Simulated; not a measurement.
# IO4, r2SCAN: a self-consistent calculation at fixed positions

Program: an electronic-structure code (development build), plane waves with its own PAW datasets. The system is an isolated atom, molecule or cluster in a periodic box.

## Input

Lengths are in Å, energies in eV and positions fractional. Keys for the starting density, mixing and convergence are left out.

```yaml
crystal:
  lattice:
    - [12.914059, 0.0, 0.0]
    - [0.0, 11.266081, 0.0]
    - [0.0, 0.0, 13.025188]
  atoms:
    - { symbol: I, position: [0.497077802, 0.501296457, 0.49807753] }
    - { symbol: O, position: [0.542619033, 0.523404981, 0.631144531] }
    - { symbol: O, position: [0.627970415, 0.426449273, 0.472398801] }
    - { symbol: O, position: [0.453286391, 0.472317071, 0.368855469] }
    - { symbol: O, position: [0.372029585, 0.573550727, 0.534349444] }
kpoints:
  mp_grid: { grid: [1, 1, 1], shift: [0.0, 0.0, 0.0] }
magnetization:
  spin_polarized: true
scf:
  occupations: { method: gaussian, width: 0.1685 }
hamiltonian:
  pseudopotentials: { kind: paw }
  xc: r2scan
basis:
  ecutwfc: 500
```

## Result

- Free energy: -9787.4248 eV per cell, -1957.4850 eV per atom (its zero depends on the PAW datasets)
- Energy extrapolated to zero smearing: -9787.4248 eV per cell
- Valence electrons: 41
- k-points at the start of the run: 1
- Spin: collinear
- Total spin moment of the cell: about 1.0 μB

Electrons near each atom are the smooth valence density's integral over a sphere (radii in Å: I 1.40, O 0.95). The spheres may overlap, only waves up to 11 Å⁻¹ are summed, and the values aren't ionic charges. The spin moments are the program's own, from other spheres that don't overlap.

| Atom | Electrons | Spin moment, μB |
|---|---|---|
| I 1 | 16.07 | -0.01 |
| O 2 | 5.52 | 0.28 |
| O 3 | 5.45 | 0.39 |
| O 4 | 5.58 | 0.07 |
| O 5 | 5.51 | 0.22 |

Long-wave Fourier components of the smooth valence density, as its integral over the cell times exp(-iG·r), in electrons:

| h k l | d, Å | Re | Im |
|---|---|---|---|
| 0 0 1 | 13.025 | -35.8 | 0.05 |
| 1 0 0 | 12.914 | -35.7 | -0.46 |
| 0 1 0 | 11.266 | -38.3 | -0.03 |
| 1 0 1 | 9.171 | 30.2 | 0.35 |
| 1 0 -1 | 9.171 | 31.8 | 0.37 |
| 0 1 1 | 8.521 | 30.9 | -0.05 |
| 0 1 -1 | 8.521 | 35.8 | 0.04 |
| 1 1 0 | 8.490 | 36.9 | 0.46 |
| 1 -1 0 | 8.490 | 30.2 | 0.41 |
| 1 1 1 | 7.112 | -29.5 | -0.20 |
| 1 1 -1 | 7.112 | -35.4 | -0.47 |
| 1 -1 1 | 7.112 | -26.9 | -0.47 |
| 1 -1 -1 | 7.112 | -24.6 | -0.24 |
| 0 0 2 | 6.513 | 23.9 | -0.10 |

This state isn't known to be the ground state.
